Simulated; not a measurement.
# F12Ge2Na2, revPBE: a self-consistent calculation at fixed positions

Program: an electronic-structure code (development build), plane waves with its own PAW datasets. The cell is a known structure type with other elements put in, then strained and with its atoms displaced. It was generated, and needn't be a real material.

## Input

Lengths are in Å, energies in eV and positions fractional. Keys for the starting density, mixing and convergence are left out.

```yaml
crystal:
  lattice:
    - [5.129975, -0.130756, -0.079408]
    - [-0.130756, 5.009987, 0.026854]
    - [-0.133116, 0.045017, 8.649047]
  atoms:
    - { symbol: F, position: [0.268115, 0.330232, 0.140364] }
    - { symbol: F, position: [0.624103, 0.22446, 0.628351] }
    - { symbol: F, position: [0.770779, 0.702359, 0.148458] }
    - { symbol: F, position: [0.333426, 0.747619, 0.62551] }
    - { symbol: F, position: [0.80221, 0.668096, 0.828315] }
    - { symbol: F, position: [0.359439, 0.755792, 0.319775] }
    - { symbol: F, position: [0.237854, 0.318067, 0.841436] }
    - { symbol: F, position: [0.650183, 0.228493, 0.363058] }
    - { symbol: Ge, position: [0.024489, 0.513359, 0.999203] }
    - { symbol: Ge, position: [0.509159, 0.030949, 0.502049] }
    - { symbol: Na, position: [0.98795, 0.012204, 0.252349] }
    - { symbol: Na, position: [0.050579, 0.018458, 0.762763] }
    - { symbol: F, position: [0.802766, 0.205087, 0.997379] }
    - { symbol: F, position: [0.799801, 0.771876, 0.522185] }
    - { symbol: F, position: [0.197472, 0.796892, 0.978615] }
    - { symbol: F, position: [0.229842, 0.214989, 0.509353] }
kpoints:
  mp_grid: { grid: [4, 4, 2], shift: [0.5, 0.0, 0.0] }
magnetization:
  spin_polarized: false
scf:
  occupations: { method: methfessel_paxton, width: 0.2031 }
  lower_state_search: "off"
hamiltonian:
  pseudopotentials: { kind: paw }
  xc: revpbe
basis:
  ecutwfc: 420
```

## Result

- Free energy: -21289.9425 eV per cell, -1330.6214 eV per atom (its zero depends on the PAW datasets)
- Energy extrapolated to zero smearing: -21289.9261 eV per cell
- Valence electrons: 130
- k-points at the start of the run: 16
- Spin: not polarised

Electrons near each atom are the smooth valence density's integral over a sphere (radii in Å: F 0.96, Ge 1.40, Na 1.40). The spheres may overlap, only waves up to 11 Å⁻¹ are summed, and the values aren't ionic charges.

| Atom | Electrons |
|---|---|
| F 1 | 6.60 |
| F 2 | 6.92 |
| F 3 | 6.59 |
| F 4 | 6.58 |
| F 5 | 6.60 |
| F 6 | 6.51 |
| F 7 | 6.64 |
| F 8 | 6.77 |
| Ge 9 | 14.11 |
| Ge 10 | 15.74 |
| Na 11 | 8.40 |
| Na 12 | 8.75 |
| F 13 | 6.65 |
| F 14 | 6.56 |
| F 15 | 6.82 |
| F 16 | 6.74 |

Long-wave Fourier components of the smooth valence density, as its integral over the cell times exp(-iG·r), in electrons:

| h k l | d, Å | Re | Im |
|---|---|---|---|
| 0 0 1 | 8.646 | -0.97 | 2.02 |
| 1 0 0 | 5.123 | 8.88 | -4.32 |
| 0 1 0 | 5.005 | 12.3 | -2.39 |
| 1 0 -1 | 4.468 | 31.0 | -6.71 |
| 1 0 1 | 4.350 | 37.8 | -0.29 |
| 0 1 1 | 4.349 | -26.4 | 2.96 |
| 0 0 2 | 4.323 | 17.4 | -2.04 |
| 0 1 -1 | 4.314 | -27.6 | 4.50 |
| 1 -1 0 | 3.675 | -4.09 | -4.20 |
| 1 1 0 | 3.492 | -9.85 | 7.89 |
| 1 -1 -1 | 3.418 | -2.93 | 2.92 |
| 1 0 -2 | 3.355 | -6.64 | -3.12 |
| 1 -1 1 | 3.348 | 8.45 | 4.06 |
| 0 1 2 | 3.287 | -3.45 | -3.02 |

This state isn't known to be the ground state.
